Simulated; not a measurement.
# Cs2Au2Ag2Se6, a composed functional: a self-consistent calculation at fixed positions

Program: an electronic-structure code (development build), plane waves with its own PAW datasets. The cell is a known structure type with other elements put in, at an estimated volume. It was generated, and needn't be a real material.

## Input

Lengths are in Å, energies in eV and positions fractional. Keys for the starting density, mixing and convergence are left out.

```yaml
crystal:
  lattice:
    - [3.991961, 0.0, 0.0]
    - [1.995981, -8.101033, 0.0]
    - [0.0, 0.0, -10.447831]
  atoms:
    - { symbol: Cs, position: [0.74457, 0.51086, 0.75] }
    - { symbol: Cs, position: [0.25543, 0.48914, 0.25] }
    - { symbol: Au, position: [0.0, 0.0, 0.0] }
    - { symbol: Au, position: [0.0, 0.0, 0.5] }
    - { symbol: Ag, position: [0.46521, 0.06958, 0.75] }
    - { symbol: Ag, position: [0.53479, 0.93042, 0.25] }
    - { symbol: Se, position: [0.38538, 0.22924, 0.9511] }
    - { symbol: Se, position: [0.61462, 0.77076, 0.4511] }
    - { symbol: Se, position: [0.61462, 0.77076, 0.0489] }
    - { symbol: Se, position: [0.38538, 0.22924, 0.5489] }
    - { symbol: Se, position: [0.05833, 0.88334, 0.75] }
    - { symbol: Se, position: [0.94167, 0.11666, 0.25] }
kpoints:
  mp_grid: { grid: [5, 3, 2], shift: [0.5, 0.0, 0.0] }
magnetization:
  spin_polarized: false
scf:
  occupations: { method: fermi_dirac }
  lower_state_search: "off"
hamiltonian:
  pseudopotentials: { kind: paw }
  xc:
    exchange: { pbe: { weight: 1.0, kappa: 0.917, mu: 0.143 } }
    correlation: { pbe: { weight: 1.0, beta: 0.0635 } }
basis:
  ecutwfc: 420
```

## Result

- Free energy: -84897.1699 eV per cell, -7074.7642 eV per atom (its zero depends on the PAW datasets)
- Energy extrapolated to zero smearing: -84896.9876 eV per cell
- Valence electrons: 190
- k-points at the start of the run: 16
- Spin: not polarised

Electrons near each atom are the smooth valence density's integral over a sphere (radii in Å: Cs 1.40, Au 1.40, Ag 1.40, Se 1.40). The spheres may overlap, only waves up to 11 Å⁻¹ are summed, and the values aren't ionic charges.

| Atom | Electrons |
|---|---|
| Cs 1 | 6.71 |
| Cs 2 | 6.71 |
| Au 3 | 17.65 |
| Au 4 | 17.65 |
| Ag 5 | 18.28 |
| Ag 6 | 18.28 |
| Se 7 | 14.91 |
| Se 8 | 14.91 |
| Se 9 | 14.91 |
| Se 10 | 14.91 |
| Se 11 | 14.98 |
| Se 12 | 14.98 |

Long-wave Fourier components of the smooth valence density, as its integral over the cell times exp(-iG·r), in electrons:

| h k l | d, Å | Re | Im |
|---|---|---|---|
| 0 1 0 | 8.101 | 82.8 | 0.00 |
| 0 1 1 | 6.402 | 11.6 | 0.00 |
| 0 1 -1 | 6.402 | -11.6 | 0.00 |
| 0 0 2 | 5.224 | 4.80 | 0.00 |
| 0 1 2 | 4.390 | -1.90 | 0.00 |
| 0 1 -2 | 4.390 | -1.90 | 0.00 |
| 0 2 0 | 4.051 | 10.4 | 0.00 |
| 1 0 0 | 3.876 | -15.3 | 0.00 |
| 1 1 0 | 3.876 | -15.3 | 0.00 |
| 0 2 1 | 3.777 | 2.70 | 0.00 |
| 0 2 -1 | 3.777 | -2.70 | 0.00 |
| 1 0 1 | 3.634 | 16.2 | 0.00 |
| 1 0 -1 | 3.634 | -16.2 | 0.00 |
| 1 1 1 | 3.634 | -16.2 | 0.00 |

This state isn't known to be the ground state.
